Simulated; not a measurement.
# F6IGe, PBE: a self-consistent calculation at fixed positions

Program: an electronic-structure code (development build), plane waves with its own PAW datasets. The cell is a known structure type with other elements put in, at an estimated volume. It was generated, and needn't be a real material.

## Input

Lengths are in Å, energies in eV and positions fractional. Keys for the starting density, mixing and convergence are left out.

```yaml
crystal:
  lattice:
    - [2.701602, 4.679305, 0.0]
    - [-2.701602, 4.679305, 0.0]
    - [0.0, -3.119537, 4.875177]
  atoms:
    - { symbol: F, position: [0.244, 0.624, 0.775] }
    - { symbol: F, position: [0.907, 0.244, 0.775] }
    - { symbol: F, position: [0.624, 0.907, 0.775] }
    - { symbol: F, position: [0.756, 0.376, 0.225] }
    - { symbol: F, position: [0.093, 0.756, 0.225] }
    - { symbol: F, position: [0.376, 0.093, 0.225] }
    - { symbol: I, position: [0.5, 0.5, 0.5] }
    - { symbol: Ge, position: [0.0, 0.0, 0.0] }
kpoints:
  mp_grid: { grid: [4, 4, 4], shift: [0.0, 0.0, 0.5] }
magnetization:
  spin_polarized: false
scf:
  occupations: { method: fermi_dirac, width: 0.0332 }
  lower_state_search: "off"
hamiltonian:
  pseudopotentials: { kind: paw }
  xc: pbe
basis:
  ecutwfc: 420
```

## Result

- Free energy: -16652.8333 eV per cell, -2081.6042 eV per atom (its zero depends on the PAW datasets)
- Energy extrapolated to zero smearing: -16652.8224 eV per cell
- Valence electrons: 73
- k-points at the start of the run: 12
- Spin: not polarised

Electrons near each atom are the smooth valence density's integral over a sphere (radii in Å: F 0.96, I 1.40, Ge 1.40). The spheres may overlap, only waves up to 11 Å⁻¹ are summed, and the values aren't ionic charges.

| Atom | Electrons |
|---|---|
| F 1 | 6.66 |
| F 2 | 6.66 |
| F 3 | 6.66 |
| F 4 | 6.66 |
| F 5 | 6.66 |
| F 6 | 6.66 |
| I 7 | 14.73 |
| Ge 8 | 13.22 |

Long-wave Fourier components of the smooth valence density, as its integral over the cell times exp(-iG·r), in electrons:

| h k l | d, Å | Re | Im |
|---|---|---|---|
| 0 0 1 | 4.875 | 4.30 | 0.00 |
| 0 1 0 | 4.457 | 0.52 | 0.00 |
| 1 1 -1 | 4.457 | 0.52 | 0.00 |
| 1 0 0 | 4.457 | 0.52 | 0.00 |
| 0 1 -1 | 3.942 | 25.9 | 0.00 |
| 1 1 0 | 3.942 | 25.9 | 0.00 |
| 1 0 -1 | 3.942 | 25.9 | 0.00 |
| 0 1 1 | 2.881 | 16.5 | 0.00 |
| 1 0 1 | 2.881 | 16.5 | 0.00 |
| 1 1 -2 | 2.881 | 16.5 | 0.00 |
| 1 2 -1 | 2.702 | 3.10 | 0.00 |
| 1 -1 0 | 2.702 | 3.10 | 0.00 |
| 2 1 -1 | 2.702 | 3.10 | 0.00 |
| 0 1 -2 | 2.480 | -0.66 | 0.00 |

This state isn't known to be the ground state.
